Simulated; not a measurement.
# Cl12Hf2Fe, r2SCAN: a self-consistent calculation at fixed positions

Program: an electronic-structure code (development build), plane waves with its own PAW datasets. The cell is a crystal's, with a point defect. It was generated, and needn't be a real material.

## Input

Lengths are in Å, energies in eV and positions fractional. Keys for the starting density, mixing and convergence are left out.

```yaml
crystal:
  lattice:
    - [3.184532, 5.353058, 0.115564]
    - [-3.138074, 5.326235, -0.026419]
    - [0.266562, 0.096627, 11.743454]
  atoms:
    - { symbol: Cl, position: [0.400321, 0.924637, 0.619855] }
    - { symbol: Cl, position: [0.704341, 0.342287, 0.644425] }
    - { symbol: Cl, position: [0.952961, 0.693806, 0.621801] }
    - { symbol: Cl, position: [0.682946, 0.995613, 0.866626] }
    - { symbol: Cl, position: [0.970185, 0.332218, 0.879493] }
    - { symbol: Cl, position: [0.333164, 0.705006, 0.864482] }
    - { symbol: Cl, position: [0.678905, 0.035673, 0.341602] }
    - { symbol: Cl, position: [0.288555, 0.667686, 0.384243] }
    - { symbol: Cl, position: [0.111671, 0.267627, 0.369423] }
    - { symbol: Cl, position: [0.254918, 0.020374, 0.133978] }
    - { symbol: Cl, position: [0.066458, 0.633218, 0.137364] }
    - { symbol: Cl, position: [0.695891, 0.288891, 0.133565] }
    - { symbol: Hf, position: [0.646589, 0.672441, 0.756702] }
    - { symbol: Hf, position: [0.343425, 0.315794, 0.230716] }
    - { symbol: Fe, position: [0.000472, 0.973387, 0.755753] }
kpoints:
  mp_grid: { grid: [4, 4, 2], shift: [0.0, 0.5, 0.5] }
magnetization:
  spin_polarized: false
scf:
  occupations: { method: fermi_dirac, width: 0.0136 }
  lower_state_search: "off"
hamiltonian:
  pseudopotentials: { kind: paw }
  xc: r2scan
basis:
  ecutwfc: 500
```

## Result

- Free energy: -48973.1677 eV per cell, -3264.8778 eV per atom (its zero depends on the PAW datasets)
- Energy extrapolated to zero smearing: -48973.1585 eV per cell
- Valence electrons: 152
- k-points at the start of the run: 16
- Spin: not polarised

Electrons near each atom are the smooth valence density's integral over a sphere (radii in Å: Cl 1.28, Hf 1.40, Fe 1.40). The spheres may overlap, only waves up to 11 Å⁻¹ are summed, and the values aren't ionic charges.

| Atom | Electrons |
|---|---|
| Cl 1 | 6.28 |
| Cl 2 | 6.32 |
| Cl 3 | 6.24 |
| Cl 4 | 6.29 |
| Cl 5 | 6.20 |
| Cl 6 | 6.39 |
| Cl 7 | 6.15 |
| Cl 8 | 6.07 |
| Cl 9 | 6.24 |
| Cl 10 | 6.19 |
| Cl 11 | 6.32 |
| Cl 12 | 6.20 |
| Hf 13 | 24.27 |
| Hf 14 | 24.28 |
| Fe 15 | 15.25 |

Long-wave Fourier components of the smooth valence density, as its integral over the cell times exp(-iG·r), in electrons:

| h k l | d, Å | Re | Im |
|---|---|---|---|
| 0 0 1 | 11.733 | 4.61 | 14.5 |
| 0 0 2 | 5.867 | -65.2 | -2.93 |
| 1 0 0 | 5.457 | -8.51 | -2.47 |
| 0 1 0 | 5.418 | -1.82 | 1.42 |
| 1 1 0 | 5.339 | -3.90 | 0.61 |
| 1 0 1 | 5.039 | -42.3 | 8.97 |
| 0 1 -1 | 4.977 | 46.1 | -15.0 |
| 1 1 1 | 4.890 | 42.3 | 15.6 |
| 0 1 1 | 4.863 | -47.2 | 5.54 |
| 1 0 -1 | 4.861 | 43.6 | -9.91 |
| 1 1 -1 | 4.830 | -39.1 | -15.2 |
| 1 0 2 | 4.093 | 9.29 | -0.84 |
| 0 1 -2 | 4.042 | 6.84 | -4.45 |
| 1 1 2 | 3.981 | 8.57 | -0.23 |

This state isn't known to be the ground state.
